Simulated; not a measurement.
# CuO2Ca2Cl2, PBE +U: a self-consistent calculation at fixed positions

Program: an electronic-structure code (development build), plane waves with its own PAW datasets. The cell is a known structure type with other elements put in, then strained and with its atoms displaced. It was generated, and needn't be a real material.

## Input

Lengths are in Å, energies in eV and positions fractional. Keys for the starting density, mixing and convergence are left out.

```yaml
crystal:
  lattice:
    - [-0.031304, 3.871363, -0.027904]
    - [3.857621, -0.031304, 0.041334]
    - [1.833105, 1.974073, -7.513688]
  atoms:
    - { symbol: Cu, position: [0.023023, 0.99277, 0.009095], spin: 1.0 }
    - { symbol: O, position: [0.471273, 0.014007, 0.006254] }
    - { symbol: O, position: [0.965567, 0.524111, 0.00392] }
    - { symbol: Ca, position: [0.394814, 0.371692, 0.220262] }
    - { symbol: Ca, position: [0.614983, 0.63154, 0.783412] }
    - { symbol: Cl, position: [0.137934, 0.224422, 0.629308] }
    - { symbol: Cl, position: [0.830993, 0.798953, 0.377115] }
kpoints:
  mp_grid: { grid: [5, 5, 3], shift: [0.5, 0.5, 0.0] }
magnetization:
  spin_polarized: true
scf:
  occupations: { method: fermi_dirac }
hamiltonian:
  pseudopotentials: { kind: paw }
  xc: pbe
  hubbard:
    projectors: all-electron-ortho-atomic
    sites:
      - { species: Cu, l: d, u_eff: 2.42 }
      - { species: O, l: p, u_eff: 0.0 }
    v: [{ species: [Cu, O], l: [d, p], v: 1.51, r_cut: 2.076 }]
basis:
  ecutwfc: 420
```

## Result

- Free energy: -13561.0487 eV per cell, -1937.2927 eV per atom (its zero depends on the PAW datasets)
- Energy extrapolated to zero smearing: -13561.0315 eV per cell
- Valence electrons: 65
- k-points at the start of the run: 38
- Spin: collinear
- Total spin moment of the cell: about 0.3 μB

Electrons near each atom are the smooth valence density's integral over a sphere (radii in Å: Cu 1.40, O 0.95, Ca 1.40, Cl 1.28). The spheres may overlap, only waves up to 11 Å⁻¹ are summed, and the values aren't ionic charges. The spin moments are the program's own, from other spheres that don't overlap.

| Atom | Electrons | Spin moment, μB |
|---|---|---|
| Cu 1 | 19.58 | 0.17 |
| O 2 | 5.73 | 0.03 |
| O 3 | 5.68 | 0.04 |
| Ca 4 | 8.46 | 0.00 |
| Ca 5 | 8.42 | 0.00 |
| Cl 6 | 6.27 | 0.00 |
| Cl 7 | 6.26 | 0.00 |

Long-wave Fourier components of the smooth valence density, as its integral over the cell times exp(-iG·r), in electrons:

| h k l | d, Å | Re | Im |
|---|---|---|---|
| 0 0 1 | 7.519 | 24.2 | -1.27 |
| 1 0 1 | 3.761 | 6.80 | -2.32 |
| 0 0 2 | 3.759 | 13.5 | -2.16 |
| 0 1 0 | 3.755 | 8.85 | 0.96 |
| 1 0 0 | 3.736 | 10.6 | -1.26 |
| 0 1 1 | 3.717 | 9.39 | -0.15 |
| 0 1 -1 | 3.088 | 14.9 | 2.21 |
| 1 0 2 | 3.085 | 13.3 | -4.09 |
| 1 0 -1 | 3.043 | 12.7 | -2.14 |
| 0 1 2 | 3.026 | 11.5 | -0.17 |
| 1 -1 0 | 2.754 | 21.7 | -4.55 |
| 1 1 1 | 2.710 | 21.4 | -3.07 |
| 1 -1 1 | 2.607 | 0.99 | -6.44 |
| 1 -1 -1 | 2.565 | 6.78 | -4.99 |

This state isn't known to be the ground state.
